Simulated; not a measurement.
# La3Ag3TaGe2, a composed functional: a self-consistent calculation at fixed positions

Program: an electronic-structure code (development build), plane waves with its own PAW datasets. The cell is a crystal's, with a point defect. It was generated, and needn't be a real material.

## Input

Lengths are in Å, energies in eV and positions fractional. Keys for the starting density, mixing and convergence are left out.

```yaml
crystal:
  lattice:
    - [7.353744, -0.057639, 0.046428]
    - [-3.726789, 6.499773, -0.056503]
    - [0.027435, -0.022714, 4.223133]
  atoms:
    - { symbol: La, position: [0.425633, 0.016236, 0.990748] }
    - { symbol: La, position: [0.588528, 0.571195, 0.983468] }
    - { symbol: La, position: [0.999311, 0.420518, 0.007762] }
    - { symbol: Ag, position: [0.772693, 0.008852, 0.512496] }
    - { symbol: Ag, position: [0.253242, 0.25353, 0.52138] }
    - { symbol: Ag, position: [0.017178, 0.762025, 0.488206] }
    - { symbol: Ta, position: [0.673518, 0.330203, 0.479276] }
    - { symbol: Ge, position: [0.339476, 0.677099, 0.515269] }
    - { symbol: Ge, position: [0.991044, 7.2e-05, 0.014391] }
kpoints:
  mp_grid: { grid: [3, 3, 4], shift: [0.0, 0.0, 0.0] }
magnetization:
  spin_polarized: false
scf:
  occupations: { method: gaussian, width: 0.0216 }
  lower_state_search: "off"
hamiltonian:
  pseudopotentials: { kind: paw }
  xc: { exchange: r2scan, correlation: pbe }
basis:
  ecutwfc: 500
```

## Result

- Free energy: -60149.9028 eV per cell, -6683.3225 eV per atom (its zero depends on the PAW datasets)
- Energy extrapolated to zero smearing: -60149.9011 eV per cell
- Valence electrons: 131
- k-points at the start of the run: 19
- Spin: not polarised

Electrons near each atom are the smooth valence density's integral over a sphere (radii in Å: La 1.40, Ag 1.40, Ta 1.40, Ge 1.40). The spheres may overlap, only waves up to 11 Å⁻¹ are summed, and the values aren't ionic charges.

| Atom | Electrons |
|---|---|
| La 1 | 8.35 |
| La 2 | 8.33 |
| La 3 | 8.37 |
| Ag 4 | 18.18 |
| Ag 5 | 18.14 |
| Ag 6 | 18.14 |
| Ta 7 | 11.37 |
| Ge 8 | 13.06 |
| Ge 9 | 13.01 |

Long-wave Fourier components of the smooth valence density, as its integral over the cell times exp(-iG·r), in electrons:

| h k l | d, Å | Re | Im |
|---|---|---|---|
| 0 1 0 | 6.470 | 13.2 | -0.55 |
| 1 -1 0 | 6.436 | 11.9 | 0.86 |
| 1 0 0 | 6.351 | 13.7 | -1.59 |
| 0 0 1 | 4.223 | -35.7 | 1.73 |
| 1 -2 0 | 3.746 | 9.13 | 19.4 |
| 1 1 0 | 3.696 | 13.9 | 19.1 |
| 2 -1 0 | 3.676 | 7.15 | -14.6 |
| 1 -1 1 | 3.557 | -1.53 | -1.21 |
| 0 1 -1 | 3.553 | -0.59 | -2.85 |
| 1 0 1 | 3.526 | 2.75 | 1.75 |
| 0 1 1 | 3.519 | 1.15 | -2.66 |
| 1 0 -1 | 3.507 | -1.96 | 7.60 |
| 1 -1 -1 | 3.505 | 5.42 | -4.42 |
| 0 2 0 | 3.235 | -3.60 | -1.61 |

This state isn't known to be the ground state.
